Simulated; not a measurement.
# SiAg2F6, r2SCAN: a self-consistent calculation at fixed positions

Program: an electronic-structure code (development build), plane waves with its own PAW datasets. The cell is a slab in vacuum. It was generated, and needn't be a real material.

## Input

Lengths are in Å, energies in eV and positions fractional. Keys for the starting density, mixing and convergence are left out.

```yaml
crystal:
  lattice:
    - [5.709905, 0.0, 0.0]
    - [-2.803085, -4.93168, 0.0]
    - [0.0, 0.0, 20.63833773]
  atoms:
    - { symbol: Si, position: [0.694313, 0.290571, 0.58814513] }
    - { symbol: Ag, position: [0.733777, 0.310603, 0.42492392] }
    - { symbol: Ag, position: [0.028722, 0.937212, 0.53372869] }
    - { symbol: F, position: [0.192436, 0.266482, 0.42002352] }
    - { symbol: F, position: [0.955113, 0.39938, 0.54876094] }
    - { symbol: F, position: [0.571734, 0.033932, 0.5510636] }
    - { symbol: F, position: [0.725146, 0.791733, 0.4144335] }
    - { symbol: F, position: [0.14973, 0.856584, 0.41185488] }
    - { symbol: F, position: [0.610655, 0.458239, 0.53662374] }
kpoints:
  mp_grid: { grid: [4, 4, 1], shift: [0.0, 0.5, 0.0] }
magnetization:
  spin_polarized: false
scf:
  occupations: { method: fermi_dirac, width: 0.0315 }
  lower_state_search: "off"
hamiltonian:
  pseudopotentials: { kind: paw }
  xc: r2scan
efield:
  axis: 3
  dipole_correction: true
  amplitude: 0.166
basis:
  ecutwfc: 500
```

## Result

- Free energy: -20696.3920 eV per cell, -2299.5991 eV per atom (its zero depends on the PAW datasets)
- Energy extrapolated to zero smearing: -20696.3591 eV per cell
- Valence electrons: 84
- k-points at the start of the run: 8
- Spin: not polarised

Electrons near each atom are the smooth valence density's integral over a sphere (radii in Å: Si 1.40, Ag 1.40, F 0.96). The spheres may overlap, only waves up to 11 Å⁻¹ are summed, and the values aren't ionic charges.

| Atom | Electrons |
|---|---|
| Si 1 | 7.68 |
| Ag 2 | 17.55 |
| Ag 3 | 17.64 |
| F 4 | 6.47 |
| F 5 | 6.88 |
| F 6 | 6.91 |
| F 7 | 6.47 |
| F 8 | 6.45 |
| F 9 | 6.81 |

Long-wave Fourier components of the smooth valence density, as its integral over the cell times exp(-iG·r), in electrons:

| h k l | d, Å | Re | Im |
|---|---|---|---|
| 0 0 1 | 20.638 | -76.5 | -7.41 |
| 0 0 2 | 10.319 | 56.1 | 11.2 |
| 0 0 3 | 6.879 | -28.9 | -9.06 |
| 0 0 4 | 5.160 | 2.02 | 0.52 |
| 1 0 0 | 4.964 | 13.8 | 18.9 |
| 0 1 0 | 4.932 | 8.01 | -12.7 |
| 1 -1 0 | 4.919 | -1.10 | -19.5 |
| 1 0 1 | 4.826 | -11.2 | -17.2 |
| 1 0 -1 | 4.826 | -14.9 | -17.0 |
| 0 1 1 | 4.797 | -9.73 | 13.1 |
| 0 1 -1 | 4.797 | -5.68 | 9.59 |
| 1 -1 1 | 4.785 | -0.89 | 18.2 |
| 1 -1 -1 | 4.785 | 1.58 | 17.7 |
| 1 0 2 | 4.473 | 7.81 | 11.6 |

This state isn't known to be the ground state.
